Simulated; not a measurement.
# F8Na2Au2, PBE: a self-consistent calculation at fixed positions

Program: an electronic-structure code (development build), plane waves with its own PAW datasets. The cell is strained, with displaced atoms. It was generated, and needn't be a real material.

## Input

Lengths are in Å, energies in eV and positions fractional. Keys for the starting density, mixing and convergence are left out.

```yaml
crystal:
  lattice:
    - [0.014276, 5.612876, -0.015585]
    - [5.622619, 0.014276, 0.001425]
    - [2.817122, 2.828069, -5.199681]
  atoms:
    - { symbol: F, position: [0.848309, 0.307017, 0.716724] }
    - { symbol: F, position: [0.301983, 0.4715, 0.748499] }
    - { symbol: F, position: [0.476884, 0.958835, 0.715689] }
    - { symbol: F, position: [0.969962, 0.826488, 0.730153] }
    - { symbol: F, position: [0.68762, 0.546119, 0.272161] }
    - { symbol: F, position: [0.191217, 0.679905, 0.294567] }
    - { symbol: F, position: [0.043109, 0.194816, 0.27329] }
    - { symbol: F, position: [0.535895, 0.02859, 0.269943] }
    - { symbol: Na, position: [0.233234, 0.242475, 0.513584] }
    - { symbol: Na, position: [0.751802, 0.733116, 0.501731] }
    - { symbol: Au, position: [0.524462, 0.99351, 0.00605] }
    - { symbol: Au, position: [0.993584, 0.519454, 0.991774] }
kpoints:
  mp_grid: { grid: [4, 4, 4], shift: [0.0, 0.5, 0.5] }
magnetization:
  spin_polarized: false
scf:
  occupations: { method: fermi_dirac }
  lower_state_search: "off"
hamiltonian:
  pseudopotentials: { kind: paw }
  xc: pbe
basis:
  ecutwfc: 420
```

## Result

- Free energy: -35735.9496 eV per cell, -2977.9958 eV per atom (its zero depends on the PAW datasets)
- Energy extrapolated to zero smearing: -35735.9493 eV per cell
- Valence electrons: 112
- k-points at the start of the run: 32
- Spin: not polarised

Electrons near each atom are the smooth valence density's integral over a sphere (radii in Å: F 0.96, Na 1.40, Au 1.40). The spheres may overlap, only waves up to 11 Å⁻¹ are summed, and the values aren't ionic charges.

| Atom | Electrons |
|---|---|
| F 1 | 6.66 |
| F 2 | 6.72 |
| F 3 | 6.64 |
| F 4 | 6.72 |
| F 5 | 6.70 |
| F 6 | 6.64 |
| F 7 | 6.64 |
| F 8 | 6.73 |
| Na 9 | 8.44 |
| Na 10 | 8.34 |
| Au 11 | 17.95 |
| Au 12 | 18.18 |

Long-wave Fourier components of the smooth valence density, as the integral over the cell of the density times exp(-iG·r), in electrons:

| h k l | d, Å | Re | Im |
|---|---|---|---|
| 0 0 1 | 5.192 | 7.52 | 1.05 |
| 1 0 1 | 4.949 | -0.20 | 6.10 |
| 0 1 0 | 4.946 | -0.13 | 3.07 |
| 0 1 1 | 4.943 | 0.45 | 1.36 |
| 1 0 0 | 4.926 | 2.50 | 2.07 |
| 1 1 1 | 3.982 | -23.4 | 5.52 |
| 1 -1 0 | 3.962 | -22.8 | 3.79 |
| 1 1 2 | 3.166 | -38.2 | 3.86 |
| 1 -1 1 | 3.156 | -35.5 | 0.68 |
| 1 1 0 | 3.155 | -37.2 | -0.20 |
| 1 -1 -1 | 3.143 | -32.3 | 0.52 |
| 1 0 2 | 2.954 | 2.02 | 5.13 |
| 0 1 -1 | 2.949 | -0.58 | 1.62 |
| 0 1 2 | 2.947 | -3.09 | -3.04 |

This state isn't known to be the ground state.
